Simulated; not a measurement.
# Mg2Sb2Ba, r2SCAN: a self-consistent calculation at fixed positions

Program: an electronic-structure code (development build), plane waves with its own PAW datasets. The cell is disordered. It was generated, and needn't be a real material.

## Input

Lengths are in Å, energies in eV and positions fractional. Keys for the starting density, mixing and convergence are left out.

```yaml
crystal:
  lattice:
    - [5.864576, -0.503103, -0.338537]
    - [1.00193, 6.002442, 0.023567]
    - [0.534442, 0.611991, 5.108724]
  atoms:
    - { symbol: Mg, position: [0.311715, 0.781131, 0.688989] }
    - { symbol: Mg, position: [0.763243, 0.474392, 0.755356] }
    - { symbol: Sb, position: [0.416348, 0.50608, 0.23029] }
    - { symbol: Sb, position: [0.265705, 0.273084, 0.775748] }
    - { symbol: Ba, position: [0.80424, 0.016903, 0.350397] }
kpoints:
  mp_grid: { grid: [3, 3, 4], shift: [0.5, 0.5, 0.5] }
magnetization:
  spin_polarized: false
scf:
  occupations: { method: gaussian, width: 0.1741 }
  lower_state_search: "off"
hamiltonian:
  pseudopotentials: { kind: paw }
  xc: r2scan
basis:
  ecutwfc: 500
```

## Result

- Free energy: -22816.5730 eV per cell, -4563.3146 eV per atom (its zero depends on the PAW datasets)
- Energy extrapolated to zero smearing: -22816.5541 eV per cell
- Valence electrons: 60
- k-points at the start of the run: 18
- Spin: not polarised

Electrons near each atom are the smooth valence density's integral over a sphere (radii in Å: Mg 1.40, Sb 1.40, Ba 1.40). The spheres may overlap, only waves up to 11 Å⁻¹ are summed, and the values aren't ionic charges.

| Atom | Electrons |
|---|---|
| Mg 1 | 8.79 |
| Mg 2 | 8.76 |
| Sb 3 | 13.03 |
| Sb 4 | 13.05 |
| Ba 5 | 7.32 |

Long-wave Fourier components of the smooth valence density, as its integral over the cell times exp(-iG·r), in electrons:

| h k l | d, Å | Re | Im |
|---|---|---|---|
| 0 1 0 | 6.011 | -14.7 | -5.72 |
| 1 0 0 | 5.875 | -12.6 | -11.9 |
| 0 0 1 | 5.122 | -3.24 | 11.2 |
| 1 1 0 | 4.369 | 8.82 | 0.43 |
| 0 1 1 | 4.188 | -0.84 | -5.65 |
| 1 -1 0 | 4.052 | 11.7 | 5.18 |
| 1 0 1 | 3.910 | 6.73 | 2.59 |
| 1 0 -1 | 3.813 | -8.81 | -6.79 |
| 0 1 -1 | 3.662 | -9.26 | -3.14 |
| 1 1 1 | 3.535 | 12.9 | -13.7 |
| 1 -1 -1 | 3.298 | -8.91 | 5.33 |
| 1 1 -1 | 3.147 | -19.2 | 12.4 |
| 1 -1 1 | 3.070 | 17.1 | -9.50 |
| 0 2 0 | 3.005 | 3.77 | 5.96 |

This state isn't known to be the ground state.
